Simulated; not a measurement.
# Cr2O2Br2, a composed functional: a self-consistent calculation at fixed positions

Program: an electronic-structure code (development build), plane waves with its own PAW datasets. The cell is strained, with displaced atoms. It was generated, and needn't be a real material.

## Input

Lengths are in Å, energies in eV and positions fractional. Keys for the starting density, mixing and convergence are left out.

```yaml
crystal:
  lattice:
    - [3.904247, 0.122002, 0.135844]
    - [0.102074, 3.253908, 0.057762]
    - [0.293983, 0.149408, 8.500576]
  atoms:
    - { symbol: Cr, position: [0.24452, 0.24448, 0.099741] }
    - { symbol: Cr, position: [0.749574, 0.757037, 0.896093] }
    - { symbol: O, position: [0.2562, 0.739014, 0.964044] }
    - { symbol: O, position: [0.748673, 0.2682, 0.030637] }
    - { symbol: Br, position: [0.249093, 0.744464, 0.314374] }
    - { symbol: Br, position: [0.752785, 0.252249, 0.676889] }
kpoints:
  mp_grid: { grid: [5, 6, 2], shift: [0.5, 0.0, 0.0] }
magnetization:
  spin_polarized: false
scf:
  occupations: { method: fermi_dirac }
  lower_state_search: "off"
hamiltonian:
  pseudopotentials: { kind: paw }
  xc: { exchange: r2scan, correlation: pbe }
basis:
  ecutwfc: 500
```

## Result

- Free energy: -13487.4521 eV per cell, -2247.9087 eV per atom (its zero depends on the PAW datasets)
- Energy extrapolated to zero smearing: -13487.2681 eV per cell
- Valence electrons: 54
- k-points at the start of the run: 32
- Spin: not polarised

Electrons near each atom are the smooth valence density's integral over a sphere (radii in Å: Cr 1.40, O 0.95, Br 1.40). The spheres may overlap, only waves up to 11 Å⁻¹ are summed, and the values aren't ionic charges.

| Atom | Electrons |
|---|---|
| Cr 1 | 13.73 |
| Cr 2 | 13.73 |
| O 3 | 5.77 |
| O 4 | 5.77 |
| Br 5 | 6.20 |
| Br 6 | 6.18 |

Long-wave Fourier components of the smooth valence density, as its integral over the cell times exp(-iG·r), in electrons:

| h k l | d, Å | Re | Im |
|---|---|---|---|
| 0 0 1 | 8.482 | 27.1 | 0.32 |
| 0 0 2 | 4.241 | 9.96 | 0.15 |
| 1 0 0 | 3.892 | 0.17 | 0.00 |
| 1 0 1 | 3.632 | -17.2 | -0.54 |
| 1 0 -1 | 3.450 | 16.4 | -0.08 |
| 0 1 0 | 3.248 | -0.24 | 0.01 |
| 0 1 1 | 3.066 | -7.76 | 0.14 |
| 0 1 -1 | 3.001 | 7.47 | -0.16 |
| 1 0 2 | 2.969 | -10.0 | -0.52 |
| 0 0 3 | 2.827 | 5.74 | 0.51 |
| 1 0 -2 | 2.775 | 9.73 | 0.28 |
| 0 1 2 | 2.619 | -23.0 | -0.59 |
| 1 1 0 | 2.572 | -4.59 | -0.53 |
| 0 1 -2 | 2.539 | 21.5 | -0.77 |

This state isn't known to be the ground state.
